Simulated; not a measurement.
# Ni2P2, PBE +U: a self-consistent calculation at fixed positions

Program: an electronic-structure code (development build), plane waves with its own PAW datasets. The cell is a known structure type with other elements put in, at an estimated volume. It was generated, and needn't be a real material.

## Input

Lengths are in Å, energies in eV and positions fractional. Keys for the starting density, mixing and convergence are left out.

```yaml
crystal:
  lattice:
    - [4.92963594, 2.46481797, 2.46481797]
    - [2.46481797, 4.92963594, 2.46481797]
    - [2.46481797, 2.46481797, 4.92963594]
  atoms:
    - { symbol: Ni, position: [0.0, 0.0, 0.0], spin: 2.0 }
    - { symbol: Ni, position: [0.5, 0.5, 0.5], spin: 2.0 }
    - { symbol: P, position: [0.25, 0.25, 0.25] }
    - { symbol: P, position: [0.75, 0.75, 0.75] }
kpoints:
  mp_grid: { grid: [6, 6, 6], shift: [0.5, 0.5, 0.5] }
magnetization:
  spin_polarized: true
scf:
  occupations: { method: fermi_dirac }
hamiltonian:
  pseudopotentials: { kind: paw }
  xc: pbe
  hubbard:
    sites: [{ species: Ni, l: d, u_eff: 1.84 }]
    projectors: all-electron-ortho-atomic
basis:
  ecutwfc: 420
```

## Result

- Free energy: -13189.1233 eV per cell, -3297.2808 eV per atom (its zero depends on the PAW datasets)
- Energy extrapolated to zero smearing: -13189.0821 eV per cell
- Valence electrons: 46
- k-points at the start of the run: 28
- Spin: collinear, with every site's spin moment under 0.01 μB

Electrons near each atom are the smooth valence density's integral over a sphere (radii in Å: Ni 1.38, P 1.39). The spheres may overlap, only waves up to 11 Å⁻¹ are summed, and the values aren't ionic charges.

| Atom | Electrons |
|---|---|
| Ni 1 | 17.58 |
| Ni 2 | 17.58 |
| P 3 | 4.48 |
| P 4 | 4.48 |

Long-wave Fourier components of the smooth valence density, as the integral over the cell of the density times exp(-iG·r), in electrons:

| h k l | d, Å | Re | Im |
|---|---|---|---|
| 0 1 1 | 2.846 | 23.5 | 0.00 |
| 1 0 1 | 2.846 | 23.5 | 0.00 |
| 1 1 0 | 2.846 | 23.5 | 0.00 |
| 2 2 2 | 2.846 | 23.5 | 0.00 |
| 1 1 2 | 2.465 | 26.3 | 0.00 |
| 1 2 1 | 2.465 | 26.3 | 0.00 |
| 2 1 1 | 2.465 | 26.3 | 0.00 |
| 3 2 3 | 1.743 | 18.5 | 0.00 |
| 0 1 -1 | 1.743 | 18.5 | 0.00 |
| 1 0 -1 | 1.743 | 18.5 | 0.00 |
| 1 -1 0 | 1.743 | 18.5 | 0.00 |
| 2 3 3 | 1.743 | 18.5 | 0.00 |
| 3 3 2 | 1.743 | 18.5 | 0.00 |
| 0 0 2 | 1.486 | 15.9 | 0.00 |

This state isn't known to be the ground state.
